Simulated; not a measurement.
# Ir2Eu2Sn8, RPBE: a self-consistent calculation at fixed positions

Program: an electronic-structure code (development build), plane waves with its own PAW datasets. The cell is a known structure type with other elements put in, then strained and with its atoms displaced. It was generated, and needn't be a real material.

## Input

Lengths are in Å, energies in eV and positions fractional. Keys for the starting density, mixing and convergence are left out.

```yaml
crystal:
  lattice:
    - [0.023705, 6.812901, 0.006144]
    - [7.166815, 0.023705, -0.021513]
    - [3.613776, 3.413014, -5.928354]
  atoms:
    - { symbol: Ir, position: [0.27007, 0.277591, 0.505608] }
    - { symbol: Ir, position: [0.70178, 0.741794, 0.516436] }
    - { symbol: Eu, position: [0.98177, 0.065367, 0.977566] }
    - { symbol: Eu, position: [0.525774, 0.484802, 0.036254] }
    - { symbol: Sn, position: [0.674721, 0.518209, 0.276019] }
    - { symbol: Sn, position: [0.540684, 0.015854, 0.229811] }
    - { symbol: Sn, position: [0.999673, 0.190729, 0.278597] }
    - { symbol: Sn, position: [0.202993, 0.75537, 0.19942] }
    - { symbol: Sn, position: [0.835442, 0.291402, 0.708828] }
    - { symbol: Sn, position: [0.96222, 0.773368, 0.747413] }
    - { symbol: Sn, position: [0.537651, 0.007331, 0.700236] }
    - { symbol: Sn, position: [0.2882, 0.489105, 0.732138] }
kpoints:
  mp_grid: { grid: [3, 3, 3], shift: [0.5, 0.0, 0.0] }
magnetization:
  spin_polarized: false
scf:
  occupations: { method: fermi_dirac }
  lower_state_search: "off"
hamiltonian:
  pseudopotentials: { kind: paw }
  xc: rpbe
basis:
  ecutwfc: 420
```

## Result

- Free energy: -89699.4674 eV per cell, -7474.9556 eV per atom (its zero depends on the PAW datasets)
- Energy extrapolated to zero smearing: -89698.6905 eV per cell
- Valence electrons: 180
- k-points at the start of the run: 14
- Spin: not polarised

Electrons near each atom are the smooth valence density's integral over a sphere (radii in Å: Ir 1.40, Eu 1.40, Sn 1.40). The spheres may overlap, only waves up to 11 Å⁻¹ are summed, and the values aren't ionic charges.

| Atom | Electrons |
|---|---|
| Ir 1 | 15.98 |
| Ir 2 | 15.84 |
| Eu 3 | 15.22 |
| Eu 4 | 15.09 |
| Sn 5 | 12.42 |
| Sn 6 | 12.33 |
| Sn 7 | 12.21 |
| Sn 8 | 12.20 |
| Sn 9 | 12.40 |
| Sn 10 | 12.22 |
| Sn 11 | 12.23 |
| Sn 12 | 12.32 |

Long-wave Fourier components of the smooth valence density, as its integral over the cell times exp(-iG·r), in electrons:

| h k l | d, Å | Re | Im |
|---|---|---|---|
| 0 1 1 | 6.148 | 4.41 | -0.37 |
| 0 1 0 | 6.114 | -0.98 | -7.07 |
| 0 0 1 | 5.921 | -8.32 | 0.80 |
| 1 0 0 | 5.910 | -4.49 | 9.90 |
| 1 0 1 | 5.901 | 5.25 | 7.52 |
| 1 1 1 | 4.955 | 23.2 | -12.0 |
| 1 -1 0 | 4.921 | 26.3 | 12.1 |
| 1 1 2 | 3.805 | 2.94 | -6.02 |
| 1 -1 -1 | 3.795 | 3.32 | -2.32 |
| 1 1 0 | 3.794 | 5.17 | -2.13 |
| 1 -1 1 | 3.774 | -10.5 | -5.39 |
| 0 2 1 | 3.583 | 21.3 | -12.8 |
| 0 1 2 | 3.466 | 1.70 | -3.66 |
| 0 1 -1 | 3.448 | 2.26 | 2.19 |

This state isn't known to be the ground state.
